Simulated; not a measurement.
# Pd4As4Se4, a composed functional: a self-consistent calculation at fixed positions

Program: an electronic-structure code (development build), plane waves with its own PAW datasets. The cell is strained, with displaced atoms. It was generated, and needn't be a real material.

## Input

Lengths are in Å, energies in eV and positions fractional. Keys for the starting density, mixing and convergence are left out.

```yaml
crystal:
  lattice:
    - [5.830638, 0.011402, 0.092139]
    - [0.011402, 5.99592, 0.070275]
    - [0.092139, 0.070275, 6.036867]
  atoms:
    - { symbol: Pd, position: [0.042779, 0.011794, 0.035395] }
    - { symbol: Pd, position: [0.425943, 0.044529, 0.457226] }
    - { symbol: Pd, position: [0.512419, 0.5076, 0.979867] }
    - { symbol: Pd, position: [0.0086, 0.48941, 0.526821] }
    - { symbol: As, position: [0.645601, 0.603973, 0.646603] }
    - { symbol: As, position: [0.873153, 0.353966, 0.146921] }
    - { symbol: As, position: [0.078614, 0.875234, 0.343664] }
    - { symbol: As, position: [0.382911, 0.129034, 0.92536] }
    - { symbol: Se, position: [0.378994, 0.37851, 0.385599] }
    - { symbol: Se, position: [0.099854, 0.637115, 0.918717] }
    - { symbol: Se, position: [0.841138, 0.08234, 0.649948] }
    - { symbol: Se, position: [0.633574, 0.874686, 0.106209] }
kpoints:
  mp_grid: { grid: [3, 3, 3], shift: [0.5, 0.0, 0.5] }
magnetization:
  spin_polarized: false
scf:
  occupations: { method: fermi_dirac, width: 0.0293 }
  lower_state_search: "off"
hamiltonian:
  pseudopotentials: { kind: paw }
  xc: { exchange: rpw86, correlation: lyp }
basis:
  ecutwfc: 420
```

## Result

- Free energy: -69616.9763 eV per cell, -5801.4147 eV per atom (its zero depends on the PAW datasets)
- Energy extrapolated to zero smearing: -69616.9688 eV per cell
- Valence electrons: 196
- k-points at the start of the run: 14
- Spin: not polarised

Electrons near each atom are the smooth valence density's integral over a sphere (radii in Å: Pd 1.40, As 1.40, Se 1.40). The spheres may overlap, only waves up to 11 Å⁻¹ are summed, and the values aren't ionic charges.

| Atom | Electrons |
|---|---|
| Pd 1 | 18.28 |
| Pd 2 | 17.78 |
| Pd 3 | 17.77 |
| Pd 4 | 17.59 |
| As 5 | 14.36 |
| As 6 | 14.17 |
| As 7 | 14.73 |
| As 8 | 14.42 |
| Se 9 | 15.71 |
| Se 10 | 15.24 |
| Se 11 | 15.05 |
| Se 12 | 15.28 |

Long-wave Fourier components of the smooth valence density, as its integral over the cell times exp(-iG·r), in electrons:

| h k l | d, Å | Re | Im |
|---|---|---|---|
| 0 0 1 | 6.033 | 9.12 | -7.80 |
| 0 1 0 | 5.995 | 2.17 | -4.61 |
| 1 0 0 | 5.829 | 3.54 | -1.77 |
| 0 1 1 | 4.303 | 1.31 | -2.57 |
| 1 0 1 | 4.258 | -11.0 | -1.06 |
| 0 1 -1 | 4.204 | 8.21 | 18.5 |
| 1 1 0 | 4.186 | -1.33 | 3.48 |
| 1 -1 0 | 4.172 | 8.18 | -13.4 |
| 1 0 -1 | 4.128 | 7.81 | 3.00 |
| 1 1 1 | 3.503 | 17.1 | -5.39 |
| 1 -1 1 | 3.441 | 8.53 | 2.83 |
| 1 -1 -1 | 3.422 | 17.4 | 2.37 |
| 1 1 -1 | 3.379 | 18.9 | -5.82 |
| 0 0 2 | 3.017 | 46.0 | -2.81 |

This state isn't known to be the ground state.
